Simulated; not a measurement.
# S4Nb2Na2, LDA with spin-orbit coupling: a self-consistent calculation at fixed positions

Program: an electronic-structure code (development build), plane waves with its own PAW datasets. The cell is strained, with displaced atoms. It was generated, and needn't be a real material.

## Input

Lengths are in Å, energies in eV and positions fractional. Keys for the starting density, mixing and convergence are left out.

```yaml
crystal:
  lattice:
    - [1.674627, 2.989117, 0.030634]
    - [-1.745818, 3.030219, 0.023463]
    - [0.030933, 0.134731, 15.020409]
  atoms:
    - { symbol: S, position: [0.409589, 0.270819, 0.139477] }
    - { symbol: S, position: [0.690477, 0.696072, 0.650526] }
    - { symbol: S, position: [0.2773, 0.33551, 0.371589] }
    - { symbol: S, position: [0.672909, 0.69065, 0.852577] }
    - { symbol: Nb, position: [0.020659, 0.983146, 0.239212], spin: 1, spin_axis: [0.00206, 0.00897, 0.99996] }
    - { symbol: Nb, position: [0.036085, 0.998251, 0.765946], spin: 1, spin_axis: [0.00206, 0.00897, 0.99996] }
    - { symbol: Na, position: [0.999911, 0.032855, 0.991379] }
    - { symbol: Na, position: [0.006079, 0.962155, 0.517936] }
kpoints:
  mp_grid: { grid: [6, 6, 2], shift: [0.5, 0.0, 0.5] }
magnetization:
  noncollinear: true
  spin_orbit: true
scf:
  occupations: { method: fermi_dirac }
hamiltonian:
  pseudopotentials: { kind: paw_fr }
  xc: lda
basis:
  ecutwfc: 420
```

## Result

- Free energy: -15307.0057 eV per cell, -1913.3757 eV per atom (its zero depends on the PAW datasets)
- Energy extrapolated to zero smearing: -15306.9913 eV per cell
- Valence electrons: 68
- k-points at the start of the run: 72
- Spin: spinor wavefunctions, with every site's spin moment under 0.01 μB

Electrons near each atom are the smooth valence density's integral over a sphere (radii in Å: S 1.32, Nb 1.40, Na 1.40). The spheres may overlap, only waves up to 11 Å⁻¹ are summed, and the values aren't ionic charges.

| Atom | Electrons |
|---|---|
| S 1 | 5.49 |
| S 2 | 5.34 |
| S 3 | 5.18 |
| S 4 | 5.68 |
| Nb 5 | 11.22 |
| Nb 6 | 11.53 |
| Na 7 | 8.31 |
| Na 8 | 8.32 |

Long-wave Fourier components of the smooth valence density, as the integral over the cell of the density times exp(-iG·r), in electrons:

| h k l | d, Å | Re | Im |
|---|---|---|---|
| 0 0 1 | 15.018 | 1.93 | 2.11 |
| 0 0 2 | 7.509 | -10.6 | -0.06 |
| 0 0 3 | 5.006 | -5.05 | 1.77 |
| 0 0 4 | 3.755 | 16.2 | -1.37 |
| 1 1 0 | 3.009 | 19.6 | -1.32 |
| 0 1 0 | 3.004 | 23.0 | 1.12 |
| 0 0 5 | 3.004 | 6.90 | 4.15 |
| 1 1 1 | 2.960 | 8.97 | -2.39 |
| 0 1 1 | 2.949 | -4.99 | -2.03 |
| 1 0 0 | 2.943 | 21.5 | -1.76 |
| 0 1 -1 | 2.943 | 8.61 | -3.85 |
| 1 1 -1 | 2.940 | -5.07 | -2.94 |
| 1 0 1 | 2.895 | -5.76 | 2.10 |
| 1 0 -1 | 2.881 | 5.49 | -0.41 |

This state isn't known to be the ground state.
